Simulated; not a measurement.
# RhCe2Sb8, PBE: a self-consistent calculation at fixed positions

Program: an electronic-structure code (development build), plane waves with its own PAW datasets. The cell is a known structure type with other elements put in, then strained and with its atoms displaced. It was generated, and needn't be a real material.

## Input

Lengths are in Å, energies in eV and positions fractional. Keys for the starting density, mixing and convergence are left out.

```yaml
crystal:
  lattice:
    - [4.734657, -0.029496, -0.004945]
    - [-0.029496, 4.707348, 0.019768]
    - [-0.012911, 0.051611, 12.166965]
  atoms:
    - { symbol: Rh, position: [0.00067, 0.998226, 0.50586] }
    - { symbol: Ce, position: [0.00066, 0.987499, 0.805123] }
    - { symbol: Ce, position: [0.010829, 0.002258, 0.19613] }
    - { symbol: Sb, position: [0.501186, 0.016062, 0.99817] }
    - { symbol: Sb, position: [0.987261, 0.496102, 0.992518] }
    - { symbol: Sb, position: [0.001052, 0.498482, 0.614854] }
    - { symbol: Sb, position: [0.496457, 0.003472, 0.623359] }
    - { symbol: Sb, position: [0.005399, 0.505179, 0.379796] }
    - { symbol: Sb, position: [0.503093, 0.995794, 0.380303] }
    - { symbol: Sb, position: [0.493667, 0.496132, 0.804048] }
    - { symbol: Sb, position: [0.491414, 0.502265, 0.196603] }
kpoints:
  mp_grid: { grid: [4, 4, 2], shift: [0.5, 0.0, 0.5] }
magnetization:
  spin_polarized: false
scf:
  occupations: { method: fermi_dirac }
  lower_state_search: "off"
hamiltonian:
  pseudopotentials: { kind: paw }
  xc: pbe
basis:
  ecutwfc: 420
```

## Result

- Free energy: -71433.3498 eV per cell, -6493.9409 eV per atom (its zero depends on the PAW datasets)
- Energy extrapolated to zero smearing: -71433.0985 eV per cell
- Valence electrons: 161
- k-points at the start of the run: 16
- Spin: not polarised

Electrons near each atom are the smooth valence density's integral over a sphere (radii in Å: Rh 1.40, Ce 1.40, Sb 1.40). The spheres may overlap, only waves up to 11 Å⁻¹ are summed, and the values aren't ionic charges.

| Atom | Electrons |
|---|---|
| Rh 1 | 16.41 |
| Ce 2 | 9.40 |
| Ce 3 | 9.38 |
| Sb 4 | 13.08 |
| Sb 5 | 13.09 |
| Sb 6 | 13.18 |
| Sb 7 | 13.16 |
| Sb 8 | 13.16 |
| Sb 9 | 13.14 |
| Sb 10 | 13.11 |
| Sb 11 | 13.10 |

Long-wave Fourier components of the smooth valence density, as its integral over the cell times exp(-iG·r), in electrons:

| h k l | d, Å | Re | Im |
|---|---|---|---|
| 0 0 1 | 12.167 | -12.7 | 1.28 |
| 0 0 2 | 6.083 | 9.86 | 0.65 |
| 1 0 0 | 4.734 | 6.12 | -1.23 |
| 0 1 0 | 4.707 | 6.05 | -0.59 |
| 1 0 -1 | 4.415 | -16.1 | 0.42 |
| 1 0 1 | 4.409 | -17.1 | 1.32 |
| 0 1 1 | 4.402 | -15.3 | -1.12 |
| 0 1 -1 | 4.378 | -16.3 | -2.22 |
| 0 0 3 | 4.056 | 5.97 | 3.80 |
| 1 0 -2 | 3.740 | 20.7 | 2.03 |
| 0 1 2 | 3.738 | 17.1 | -3.10 |
| 1 0 2 | 3.733 | 19.5 | 1.88 |
| 0 1 -2 | 3.708 | 19.1 | 0.35 |
| 1 -1 0 | 3.359 | -16.1 | -1.40 |

This state isn't known to be the ground state.
